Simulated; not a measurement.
# SeZn, PBE: a self-consistent calculation at fixed positions

Program: an electronic-structure code (development build), plane waves with its own PAW datasets. The cell is a known structure type with other elements put in, then strained and with its atoms displaced. It was generated, and needn't be a real material.

## Input

Lengths are in Å, energies in eV and positions fractional. Keys for the starting density, mixing and convergence are left out.

```yaml
crystal:
  lattice:
    - [0.035681, 2.856397, 2.807791]
    - [2.83675, 0.059496, 2.783975]
    - [2.908248, 2.904079, -0.012002]
  atoms:
    - { symbol: Se, position: [0.987524, 0.019869, 0.00556] }
    - { symbol: Zn, position: [0.259678, 0.248508, 0.233518] }
kpoints:
  mp_grid: { grid: [6, 6, 5], shift: [0.5, 0.0, 0.0] }
magnetization:
  spin_polarized: false
scf:
  occupations: { method: cold, width: 0.1612 }
  lower_state_search: "off"
hamiltonian:
  pseudopotentials: { kind: paw }
  xc: pbe
basis:
  ecutwfc: 420
```

## Result

- Free energy: -8789.4742 eV per cell, -4394.7371 eV per atom (its zero depends on the PAW datasets)
- Energy extrapolated to zero smearing: -8789.4742 eV per cell
- Valence electrons: 28
- k-points at the start of the run: 90
- Spin: not polarised

Electrons near each atom are the smooth valence density's integral over a sphere (radii in Å: Se 1.40, Zn 1.40). The spheres may overlap, only waves up to 11 Å⁻¹ are summed, and the values aren't ionic charges.

| Atom | Electrons |
|---|---|
| Se 1 | 15.14 |
| Zn 2 | 11.31 |

Long-wave Fourier components of the smooth valence density, as its integral over the cell times exp(-iG·r), in electrons:

| h k l | d, Å | Re | Im |
|---|---|---|---|
| 0 0 1 | 3.323 | 12.5 | -9.22 |
| 1 1 1 | 3.305 | 11.1 | 7.88 |
| 1 0 0 | 3.251 | 10.9 | -7.84 |
| 0 1 0 | 3.215 | 11.4 | -10.1 |
| 0 1 1 | 2.853 | 2.28 | -2.60 |
| 1 0 1 | 2.849 | 2.35 | 0.10 |
| 1 1 0 | 2.802 | 2.30 | -0.06 |
| 1 1 2 | 2.055 | 14.4 | 0.11 |
| 1 0 -1 | 2.012 | 14.1 | -0.19 |
| 2 1 1 | 2.002 | 14.2 | -0.08 |
| 0 1 -1 | 1.993 | 14.1 | -1.30 |
| 1 2 1 | 1.986 | 13.9 | -1.18 |
| 1 -1 0 | 1.979 | 13.8 | 1.09 |
| 0 1 2 | 1.741 | 5.30 | 4.20 |

This state isn't known to be the ground state.
